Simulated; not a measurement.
# Rh3In3Tm3, PBE: a self-consistent calculation at fixed positions

Program: an electronic-structure code (development build), plane waves with its own PAW datasets. The cell is strained, with displaced atoms. It was generated, and needn't be a real material.

## Input

Lengths are in Å, energies in eV and positions fractional. Keys for the starting density, mixing and convergence are left out.

```yaml
crystal:
  lattice:
    - [3.551105, 6.064835, 0.028574]
    - [-3.632608, 6.111891, 0.023256]
    - [0.002708, 0.015238, 3.75617]
  atoms:
    - { symbol: Rh, position: [0.009036, 0.998542, 0.504387] }
    - { symbol: In, position: [0.754525, 0.256418, 0.012504] }
    - { symbol: In, position: [0.249631, 0.002151, 0.000733] }
    - { symbol: In, position: [0.988407, 0.741986, 0.04555] }
    - { symbol: Tm, position: [0.410668, 0.593124, 0.480247] }
    - { symbol: Tm, position: [0.590699, 0.005451, 0.505662] }
    - { symbol: Tm, position: [0.006969, 0.394762, 0.499801] }
    - { symbol: Rh, position: [0.338027, 0.347202, 0.000651] }
    - { symbol: Rh, position: [0.675633, 0.668958, 0.026733] }
kpoints:
  mp_grid: { grid: [3, 3, 5], shift: [0.0, 0.5, 0.0] }
magnetization:
  spin_polarized: false
scf:
  occupations: { method: fermi_dirac }
  lower_state_search: "off"
hamiltonian:
  pseudopotentials: { kind: paw }
  xc: pbe
basis:
  ecutwfc: 420
```

## Result

- Free energy: -74740.0877 eV per cell, -8304.4542 eV per atom (its zero depends on the PAW datasets)
- Energy extrapolated to zero smearing: -74739.5457 eV per cell
- Valence electrons: 159
- k-points at the start of the run: 23
- Spin: not polarised

Electrons near each atom are the smooth valence density's integral over a sphere (radii in Å: Rh 1.40, In 1.40, Tm 1.40). The spheres may overlap, only waves up to 11 Å⁻¹ are summed, and the values aren't ionic charges.

| Atom | Electrons |
|---|---|
| Rh 1 | 16.68 |
| In 2 | 11.86 |
| In 3 | 11.89 |
| In 4 | 11.88 |
| Tm 5 | 21.12 |
| Tm 6 | 21.08 |
| Tm 7 | 21.13 |
| Rh 8 | 16.47 |
| Rh 9 | 16.50 |

Long-wave Fourier components of the smooth valence density, as its integral over the cell times exp(-iG·r), in electrons:

| h k l | d, Å | Re | Im |
|---|---|---|---|
| 0 1 0 | 6.223 | -3.62 | -1.18 |
| 1 0 0 | 6.151 | -2.38 | -0.17 |
| 1 1 0 | 6.088 | -2.87 | -0.93 |
| 0 0 1 | 3.756 | -13.9 | -6.72 |
| 1 -1 0 | 3.592 | 7.42 | 17.7 |
| 1 2 0 | 3.554 | 3.58 | 13.9 |
| 2 1 0 | 3.514 | 4.08 | -21.5 |
| 0 1 1 | 3.220 | -1.60 | 5.27 |
| 1 0 1 | 3.214 | -2.29 | 2.18 |
| 0 1 -1 | 3.212 | -10.4 | -2.06 |
| 1 1 1 | 3.209 | -4.41 | -0.09 |
| 1 0 -1 | 3.198 | -4.36 | 1.93 |
| 1 1 -1 | 3.185 | -4.90 | 2.78 |
| 0 2 0 | 3.111 | 20.1 | 0.49 |

This state isn't known to be the ground state.
